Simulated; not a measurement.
# Rh3BLu, revPBE: a self-consistent calculation at fixed positions

Program: an electronic-structure code (development build), plane waves with its own PAW datasets. The cell is strained, with displaced atoms. It was generated, and needn't be a real material.

## Input

Lengths are in Å, energies in eV and positions fractional. Keys for the starting density, mixing and convergence are left out.

```yaml
crystal:
  lattice:
    - [4.181393, -0.054592, -0.080128]
    - [-0.054592, 4.269444, -0.083618]
    - [-0.080128, -0.083618, 4.155306]
  atoms:
    - { symbol: Rh, position: [0.983453, 0.469, 0.472879] }
    - { symbol: Rh, position: [0.511568, 0.970346, 0.498899] }
    - { symbol: Rh, position: [0.496921, 0.48098, 0.954355] }
    - { symbol: B, position: [0.518863, 0.499135, 0.494432] }
    - { symbol: Lu, position: [0.033038, 0.993417, 0.98008] }
kpoints:
  mp_grid: { grid: [4, 4, 4], shift: [0.0, 0.0, 0.0] }
magnetization:
  spin_polarized: false
scf:
  occupations: { method: fermi_dirac }
  lower_state_search: "off"
hamiltonian:
  pseudopotentials: { kind: paw }
  xc: revpbe
basis:
  ecutwfc: 420
```

## Result

- Free energy: -34126.0205 eV per cell, -6825.2041 eV per atom (its zero depends on the PAW datasets)
- Energy extrapolated to zero smearing: -34125.9715 eV per cell
- Valence electrons: 79
- k-points at the start of the run: 36
- Spin: not polarised

Electrons near each atom are the smooth valence density's integral over a sphere (radii in Å: Rh 1.40, B 1.15, Lu 1.40). The spheres may overlap, only waves up to 11 Å⁻¹ are summed, and the values aren't ionic charges.

| Atom | Electrons |
|---|---|
| Rh 1 | 16.49 |
| Rh 2 | 16.45 |
| Rh 3 | 16.53 |
| B 4 | 3.57 |
| Lu 5 | 22.96 |

Long-wave Fourier components of the smooth valence density, as its integral over the cell times exp(-iG·r), in electrons:

| h k l | d, Å | Re | Im |
|---|---|---|---|
| 0 1 0 | 4.266 | 4.96 | -0.88 |
| 1 0 0 | 4.178 | 4.42 | -1.82 |
| 0 0 1 | 4.151 | 4.37 | 3.88 |
| 0 1 -1 | 3.037 | 8.09 | -1.36 |
| 1 -1 0 | 3.026 | 7.63 | -1.76 |
| 1 0 -1 | 3.004 | 7.21 | -3.13 |
| 1 1 0 | 2.945 | 7.93 | -5.88 |
| 0 1 1 | 2.916 | 7.83 | 0.38 |
| 1 0 1 | 2.888 | 8.47 | -8.19 |
| 1 1 -1 | 2.468 | 39.7 | -3.39 |
| 1 -1 1 | 2.446 | 39.6 | -1.58 |
| 1 -1 -1 | 2.445 | 37.9 | -13.2 |
| 1 1 1 | 2.341 | 36.7 | 7.73 |
| 0 2 0 | 2.133 | 34.6 | 8.28 |

This state isn't known to be the ground state.
